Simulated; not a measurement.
# VO2Li, r2SCANh: a self-consistent calculation at fixed positions

Program: an electronic-structure code (development build), plane waves with its own PAW datasets. The cell is strained, with displaced atoms. It was generated, and needn't be a real material.

## Input

Lengths are in Å, energies in eV and positions fractional. Keys for the starting density, mixing and convergence are left out.

```yaml
crystal:
  lattice:
    - [2.865632, -0.058421, 0.063668]
    - [-1.48341, 2.497351, -0.026572]
    - [-1.339177, 0.86247, 4.695501]
  atoms:
    - { symbol: V, position: [0.455623, 0.556493, 0.432853] }
    - { symbol: O, position: [0.199157, 0.708893, 0.71218] }
    - { symbol: O, position: [0.738492, 0.305978, 0.294161] }
    - { symbol: Li, position: [0.189866, 0.105604, 0.986656] }
kpoints:
  mp_grid: { grid: [5, 5, 2], shift: [0, 0, 0] }
magnetization:
  spin_polarized: false
scf:
  occupations: { method: fermi_dirac }
hamiltonian:
  pseudopotentials: { kind: paw }
  xc: r2scanh
basis:
  ecutwfc: 500
```

## Result

The hybrid ran on the mesh above. Its free energy and density were then corrected to a 7×7×4 mesh, by adding the change that an r2SCAN run showed between the two meshes.

- Free energy: -4260.0945 eV per cell, -1065.0236 eV per atom (its zero depends on the PAW datasets)
- Valence electrons: 28
- k-points at the start of the run: 26
- Spin: not polarised

Electrons near each atom are the smooth valence density's integral over a sphere (radii in Å: V 1.40, O 0.95, Li 1.40). The spheres may overlap, only waves up to 11 Å⁻¹ are summed, and the values aren't ionic charges.

| Atom | Electrons |
|---|---|
| V 1 | 14.21 |
| O 2 | 5.77 |
| O 3 | 6.08 |
| Li 4 | 3.83 |

Long-wave Fourier components of the smooth valence density, as its integral over the cell times exp(-iG·r), in electrons:

| h k l | d, Å | Re | Im |
|---|---|---|---|
| 0 0 1 | 4.722 | -10.0 | -3.92 |
| 1 -1 -1 | 2.466 | -2.41 | -1.62 |
| 0 1 0 | 2.428 | -7.58 | 1.52 |
| 1 0 0 | 2.414 | -5.21 | -3.33 |
| 1 -1 0 | 2.403 | -0.28 | 1.47 |
| 0 0 2 | 2.361 | -0.41 | 5.68 |
| 0 1 1 | 2.333 | 1.88 | 0.01 |
| 1 0 -1 | 2.272 | 0.06 | -4.10 |
| 1 0 1 | 2.045 | 10.9 | 3.41 |
| 0 1 -1 | 2.019 | 11.3 | -5.21 |
| 1 -1 -2 | 2.018 | 11.5 | -0.86 |
| 1 -1 1 | 1.919 | -0.97 | -5.19 |
| 0 1 2 | 1.866 | 0.70 | -3.45 |
| 1 0 -2 | 1.809 | -1.99 | 1.72 |

This state isn't known to be the ground state.
